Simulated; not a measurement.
# S4LaBi2I, PBE with spin-orbit coupling: a self-consistent calculation at fixed positions

Program: an electronic-structure code (development build), plane waves with its own PAW datasets. The cell is a known structure type with other elements put in, at an estimated volume. It was generated, and needn't be a real material.

## Input

Lengths are in Å, energies in eV and positions fractional. Keys for the starting density, mixing and convergence are left out.

```yaml
crystal:
  lattice:
    - [4.358569, 0.0, 0.0]
    - [0.0, 4.358569, 0.0]
    - [0.0, 0.0, 10.661978]
  atoms:
    - { symbol: S, position: [0.5, 0.0, 0.855] }
    - { symbol: S, position: [0.0, 0.5, 0.855] }
    - { symbol: S, position: [0.5, 0.0, 0.145] }
    - { symbol: S, position: [0.0, 0.5, 0.145] }
    - { symbol: La, position: [0.0, 0.0, 0.0] }
    - { symbol: Bi, position: [0.5, 0.5, 0.7403] }
    - { symbol: Bi, position: [0.5, 0.5, 0.2597] }
    - { symbol: I, position: [0.0, 0.0, 0.5] }
kpoints:
  mp_grid: { grid: [4, 4, 2], shift: [0.5, 0.5, 0.0] }
magnetization:
  noncollinear: true
  spin_orbit: true
scf:
  occupations: { method: fermi_dirac, width: 0.0162 }
hamiltonian:
  pseudopotentials: { kind: paw_fr }
  xc: pbe
basis:
  ecutwfc: 420
```

## Result

- Free energy: -42258.7643 eV per cell, -5282.3455 eV per atom (its zero depends on the PAW datasets)
- Energy extrapolated to zero smearing: -42258.7643 eV per cell
- Valence electrons: 82
- k-points at the start of the run: 6
- Spin: spinor wavefunctions, with every site's spin moment under 0.01 μB

Electrons near each atom are the smooth valence density's integral over a sphere (radii in Å: S 1.32, La 1.40, Bi 1.40, I 1.40). The spheres may overlap, only waves up to 11 Å⁻¹ are summed, and the values aren't ionic charges.

| Atom | Electrons |
|---|---|
| S 1 | 5.66 |
| S 2 | 5.66 |
| S 3 | 5.66 |
| S 4 | 5.66 |
| La 5 | 8.62 |
| Bi 6 | 12.92 |
| Bi 7 | 12.92 |
| I 8 | 15.04 |

Long-wave Fourier components of the smooth valence density, as its integral over the cell times exp(-iG·r), in electrons:

| h k l | d, Å | Re | Im |
|---|---|---|---|
| 0 0 1 | 10.662 | 5.84 | 0.00 |
| 0 0 2 | 5.331 | -6.10 | 0.00 |
| 0 1 0 | 4.359 | -1.41 | 0.00 |
| 1 0 0 | 4.359 | -1.41 | 0.00 |
| 0 1 1 | 4.035 | -5.06 | 0.00 |
| 0 1 -1 | 4.035 | -5.06 | 0.00 |
| 1 0 1 | 4.035 | -5.06 | 0.00 |
| 1 0 -1 | 4.035 | -5.06 | 0.00 |
| 0 0 3 | 3.554 | -15.6 | 0.00 |
| 0 1 2 | 3.374 | 33.5 | 0.00 |
| 0 1 -2 | 3.374 | 33.5 | 0.00 |
| 1 0 2 | 3.374 | 33.5 | 0.00 |
| 1 0 -2 | 3.374 | 33.5 | 0.00 |
| 1 1 0 | 3.082 | 19.4 | 0.00 |

This state isn't known to be the ground state.
